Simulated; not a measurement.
# F8Y2Hf2, a composed functional: a self-consistent calculation at fixed positions

Program: an electronic-structure code (development build), plane waves with its own PAW datasets. The cell is a known structure type with other elements put in, then strained and with its atoms displaced. It was generated, and needn't be a real material.

## Input

Lengths are in Å, energies in eV and positions fractional. Keys for the starting density, mixing and convergence are left out.

```yaml
crystal:
  lattice:
    - [3.725935, 6.014312, -0.071308]
    - [3.528279, -5.88723, 0.092617]
    - [3.787168, 0.123558, -3.986961]
  atoms:
    - { symbol: F, position: [0.280708, 0.211881, 0.667251] }
    - { symbol: F, position: [0.796182, 0.72057, 0.843601] }
    - { symbol: F, position: [0.703925, 0.792161, 0.348132] }
    - { symbol: F, position: [0.196539, 0.286062, 0.169107] }
    - { symbol: "Y", position: [0.59724, 0.367747, 0.756709] }
    - { symbol: "Y", position: [0.387337, 0.630298, 0.21991] }
    - { symbol: Hf, position: [0.14503, 0.842573, 0.74473] }
    - { symbol: Hf, position: [0.855166, 0.13879, 0.233438] }
    - { symbol: F, position: [0.577493, 0.013954, 0.707598] }
    - { symbol: F, position: [0.990984, 0.437004, 0.774392] }
    - { symbol: F, position: [0.411559, 0.969455, 0.321847] }
    - { symbol: F, position: [0.987897, 0.556497, 0.234363] }
kpoints:
  mp_grid: { grid: [4, 4, 5], shift: [0.5, 0.5, 0.5] }
magnetization:
  spin_polarized: false
scf:
  occupations: { method: methfessel_paxton, width: 0.0176 }
  lower_state_search: "off"
hamiltonian:
  pseudopotentials: { kind: paw }
  xc: { exchange: rpbe, correlation: lyp }
basis:
  ecutwfc: 420
```

## Result

- Free energy: -45651.4560 eV per cell, -3804.2880 eV per atom (its zero depends on the PAW datasets)
- Energy extrapolated to zero smearing: -45651.4559 eV per cell
- Valence electrons: 130
- k-points at the start of the run: 40
- Spin: not polarised

Electrons near each atom are the smooth valence density's integral over a sphere (radii in Å: F 0.96, Y 1.40, Hf 1.40). The spheres may overlap, only waves up to 11 Å⁻¹ are summed, and the values aren't ionic charges.

| Atom | Electrons |
|---|---|
| F 1 | 6.77 |
| F 2 | 6.80 |
| F 3 | 6.86 |
| F 4 | 6.81 |
| Y 5 | 8.86 |
| Y 6 | 8.88 |
| Hf 7 | 24.53 |
| Hf 8 | 24.59 |
| F 9 | 6.77 |
| F 10 | 6.77 |
| F 11 | 6.85 |
| F 12 | 6.76 |

Long-wave Fourier components of the smooth valence density, as its integral over the cell times exp(-iG·r), in electrons:

| h k l | d, Å | Re | Im |
|---|---|---|---|
| 1 -1 0 | 5.946 | -12.2 | 1.64 |
| 1 0 1 | 5.054 | 27.9 | 1.37 |
| 0 1 1 | 4.887 | -26.3 | -3.15 |
| 1 0 0 | 4.831 | 16.9 | -0.25 |
| 0 1 0 | 4.812 | 16.7 | 1.86 |
| 0 0 1 | 3.997 | 0.19 | 0.71 |
| 1 1 1 | 3.623 | -1.46 | 0.34 |
| 1 -1 1 | 3.361 | 50.4 | 1.72 |
| 2 -1 1 | 3.279 | 12.8 | -1.56 |
| 1 -1 -1 | 3.275 | -45.6 | 4.74 |
| 2 -1 0 | 3.177 | -29.8 | 1.20 |
| 1 -2 0 | 3.161 | -28.2 | 5.32 |
| 1 -2 -1 | 3.144 | -13.1 | 1.30 |
| 2 0 1 | 3.140 | 43.9 | 4.11 |

This state isn't known to be the ground state.
